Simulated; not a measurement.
# O8C4H4, a composed functional: a self-consistent calculation at fixed positions

Program: an electronic-structure code (development build), plane waves with its own PAW datasets. The cell is strained, with displaced atoms. It was generated, and needn't be a real material.

## Input

Lengths are in Å, energies in eV and positions fractional. Keys for the starting density, mixing and convergence are left out.

```yaml
crystal:
  lattice:
    - [5.196661, 0.002374, 0.04655]
    - [0.002654, 5.717505, 0.211732]
    - [-2.288076, 0.171488, 4.768253]
  atoms:
    - { symbol: O, position: [0.298262, 0.59382, 0.174786] }
    - { symbol: O, position: [0.685905, 0.099577, 0.341091] }
    - { symbol: O, position: [0.700758, 0.402334, 0.828506] }
    - { symbol: O, position: [0.299287, 0.913651, 0.661889] }
    - { symbol: O, position: [0.172091, 0.388313, 0.791161] }
    - { symbol: O, position: [0.854814, 0.917944, 0.725185] }
    - { symbol: O, position: [0.821953, 0.596912, 0.194365] }
    - { symbol: O, position: [0.198397, 0.102419, 0.314823] }
    - { symbol: C, position: [0.340698, 0.498015, 0.979549] }
    - { symbol: C, position: [0.636918, 0.974821, 0.496863] }
    - { symbol: C, position: [0.627281, 0.489526, 0.973405] }
    - { symbol: C, position: [0.32658, 0.014982, 0.472137] }
    - { symbol: H, position: [0.025248, 0.383857, 0.815683] }
    - { symbol: H, position: [0.014289, 0.882978, 0.6934] }
    - { symbol: H, position: [0.984934, 0.5977, 0.183977] }
    - { symbol: H, position: [0.015276, 0.108202, 0.313065] }
kpoints:
  mp_grid: { grid: [4, 3, 4], shift: [0.5, 0.0, 0.0] }
magnetization:
  spin_polarized: false
scf:
  occupations: { method: fermi_dirac }
  lower_state_search: "off"
hamiltonian:
  pseudopotentials: { kind: paw }
  xc: { exchange: pbe, correlation: lda }
basis:
  ecutwfc: 420
```

## Result

- Free energy: -5675.6453 eV per cell, -354.7278 eV per atom (its zero depends on the PAW datasets)
- Energy extrapolated to zero smearing: -5675.6453 eV per cell
- Valence electrons: 68
- k-points at the start of the run: 24
- Spin: not polarised

Electrons near each atom are the smooth valence density's integral over a sphere (radii in Å: O 0.95, C 1.06, H 0.66). The spheres may overlap, only waves up to 11 Å⁻¹ are summed, and the values aren't ionic charges.

| Atom | Electrons |
|---|---|
| O 1 | 5.89 |
| O 2 | 6.13 |
| O 3 | 6.18 |
| O 4 | 6.16 |
| O 5 | 6.34 |
| O 6 | 6.20 |
| O 7 | 6.14 |
| O 8 | 6.85 |
| C 9 | 5.64 |
| C 10 | 5.95 |
| C 11 | 5.89 |
| C 12 | 7.80 |
| H 13 | 1.52 |
| H 14 | 1.16 |
| H 15 | 1.37 |
| H 16 | 1.08 |

Long-wave Fourier components of the smooth valence density, as its integral over the cell times exp(-iG·r), in electrons:

| h k l | d, Å | Re | Im |
|---|---|---|---|
| 0 1 0 | 5.706 | 0.54 | -1.41 |
| 0 0 1 | 4.779 | -0.47 | 0.89 |
| 1 0 0 | 4.704 | -1.53 | -1.75 |
| 1 0 -1 | 4.422 | 0.96 | -0.15 |
| 0 1 1 | 3.803 | -22.9 | 0.82 |
| 1 1 0 | 3.688 | -0.04 | -0.42 |
| 1 -1 0 | 3.574 | 0.30 | -1.74 |
| 1 -1 -1 | 3.560 | 6.46 | -1.00 |
| 0 1 -1 | 3.539 | -23.8 | 0.58 |
| 1 1 -1 | 3.434 | 5.66 | -1.04 |
| 0 2 0 | 2.853 | 20.5 | 0.19 |
| 1 0 1 | 2.808 | 0.11 | 3.31 |
| 1 0 -2 | 2.629 | -4.19 | 1.31 |
| 2 0 -1 | 2.591 | 0.48 | -0.79 |

This state isn't known to be the ground state.
